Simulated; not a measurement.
# SrZrGa3, r2SCAN: a self-consistent calculation at fixed positions

Program: an electronic-structure code (development build), plane waves with its own PAW datasets. The cell is a known structure type with other elements put in, at an estimated volume. It was generated, and needn't be a real material.

## Input

Lengths are in Å, energies in eV and positions fractional. Keys for the starting density, mixing and convergence are left out.

```yaml
crystal:
  lattice:
    - [4.475154, 0.0, 0.0]
    - [0.0, 4.475154, 0.0]
    - [0.0, 0.0, 4.475154]
  atoms:
    - { symbol: Sr, position: [0.0, 0.0, 0.0] }
    - { symbol: Zr, position: [0.5, 0.5, 0.5] }
    - { symbol: Ga, position: [0.5, 0.5, 0.0] }
    - { symbol: Ga, position: [0.0, 0.5, 0.5] }
    - { symbol: Ga, position: [0.5, 0.0, 0.5] }
kpoints:
  mp_grid: { grid: [4, 4, 4], shift: [0.0, 0.0, 0.0] }
magnetization:
  spin_polarized: false
scf:
  occupations: { method: fermi_dirac, width: 0.0853 }
  lower_state_search: "off"
hamiltonian:
  pseudopotentials: { kind: paw }
  xc: r2scan
basis:
  ecutwfc: 500
```

## Result

- Free energy: -19115.9929 eV per cell, -3823.1986 eV per atom (its zero depends on the PAW datasets)
- Energy extrapolated to zero smearing: -19115.9641 eV per cell
- Valence electrons: 61
- k-points at the start of the run: 10
- Spin: not polarised

Electrons near each atom are the smooth valence density's integral over a sphere (radii in Å: Sr 1.40, Zr 1.40, Ga 1.40). The spheres may overlap, only waves up to 11 Å⁻¹ are summed, and the values aren't ionic charges.

| Atom | Electrons |
|---|---|
| Sr 1 | 8.28 |
| Zr 2 | 11.54 |
| Ga 3 | 12.77 |
| Ga 4 | 12.77 |
| Ga 5 | 12.77 |

Long-wave Fourier components of the smooth valence density, as its integral over the cell times exp(-iG·r), in electrons:

| h k l | d, Å | Re | Im |
|---|---|---|---|
| 0 0 1 | 4.475 | -12.8 | 0.00 |
| 0 1 0 | 4.475 | -12.8 | 0.00 |
| 1 0 0 | 4.475 | -12.8 | 0.00 |
| 0 1 1 | 3.164 | 2.02 | 0.00 |
| 0 1 -1 | 3.164 | 2.02 | 0.00 |
| 1 0 1 | 3.164 | 2.02 | 0.00 |
| 1 0 -1 | 3.164 | 2.02 | 0.00 |
| 1 1 0 | 3.164 | 2.02 | 0.00 |
| 1 -1 0 | 3.164 | 2.02 | 0.00 |
| 1 1 1 | 2.584 | 23.8 | 0.00 |
| 1 1 -1 | 2.584 | 23.8 | 0.00 |
| 1 -1 1 | 2.584 | 23.8 | 0.00 |
| 1 -1 -1 | 2.584 | 23.8 | 0.00 |
| 0 0 2 | 2.238 | 29.4 | 0.00 |

This state isn't known to be the ground state.
